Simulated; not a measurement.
# Li2Br4Rb, PBE with spin-orbit coupling: a self-consistent calculation at fixed positions

Program: an electronic-structure code (development build), plane waves with its own PAW datasets. The cell is a crystal's, with a point defect. It was generated, and needn't be a real material.

## Input

Lengths are in Å, energies in eV and positions fractional. Keys for the starting density, mixing and convergence are left out.

```yaml
crystal:
  lattice:
    - [0.003187, 4.358007, -0.001327]
    - [7.63982, -2.173483, -0.057057]
    - [0.058438, 0.002327, -7.838018]
  atoms:
    - { symbol: Li, position: [0.153934, 0.218487, 0.234421] }
    - { symbol: Li, position: [0.838182, 0.771134, 0.764101] }
    - { symbol: Br, position: [0.003478, 0.016675, 0.994304] }
    - { symbol: Br, position: [0.969328, 0.014167, 0.484155] }
    - { symbol: Br, position: [0.324917, 0.612935, 0.766985] }
    - { symbol: Br, position: [0.739392, 0.391286, 0.263882] }
    - { symbol: Rb, position: [0.642656, 0.259161, 0.732084] }
kpoints:
  mp_grid: { grid: [4, 3, 3], shift: [0.0, 0.0, 0.0] }
magnetization:
  noncollinear: true
  spin_orbit: true
scf:
  occupations: { method: fermi_dirac }
hamiltonian:
  pseudopotentials: { kind: paw_fr }
  xc: pbe
basis:
  ecutwfc: 420
```

## Result

- Free energy: -14820.0372 eV per cell, -2117.1482 eV per atom (its zero depends on the PAW datasets)
- Energy extrapolated to zero smearing: -14819.9150 eV per cell
- Valence electrons: 43
- k-points at the start of the run: 19
- Spin: spinor wavefunctions, with every site's spin moment under 0.01 μB

Electrons near each atom are the smooth valence density's integral over a sphere (radii in Å: Li 1.40, Br 1.40, Rb 1.40). The spheres may overlap, only waves up to 11 Å⁻¹ are summed, and the values aren't ionic charges.

| Atom | Electrons |
|---|---|
| Li 1 | 2.74 |
| Li 2 | 2.72 |
| Br 3 | 6.02 |
| Br 4 | 5.99 |
| Br 5 | 6.09 |
| Br 6 | 5.99 |
| Rb 7 | 7.45 |

Long-wave Fourier components of the smooth valence density, as its integral over the cell times exp(-iG·r), in electrons:

| h k l | d, Å | Re | Im |
|---|---|---|---|
| 0 0 1 | 7.837 | -0.23 | 7.19 |
| 0 1 0 | 7.641 | 3.23 | -8.63 |
| 0 1 1 | 5.513 | -4.80 | 0.54 |
| 0 1 -1 | 5.430 | 4.93 | 2.13 |
| 1 0 0 | 4.192 | 5.18 | 5.72 |
| 1 -1 0 | 4.189 | 4.67 | -1.43 |
| 0 0 2 | 3.919 | -9.32 | 1.52 |
| 0 2 0 | 3.820 | 0.24 | -1.39 |
| 1 0 1 | 3.704 | 0.62 | -7.12 |
| 1 -1 -1 | 3.700 | 2.95 | 3.04 |
| 1 0 -1 | 3.690 | 0.40 | 3.08 |
| 1 -1 1 | 3.689 | -0.85 | -2.38 |
| 0 1 2 | 3.508 | 10.6 | 3.95 |
| 0 1 -2 | 3.466 | 14.1 | 4.04 |

This state isn't known to be the ground state.
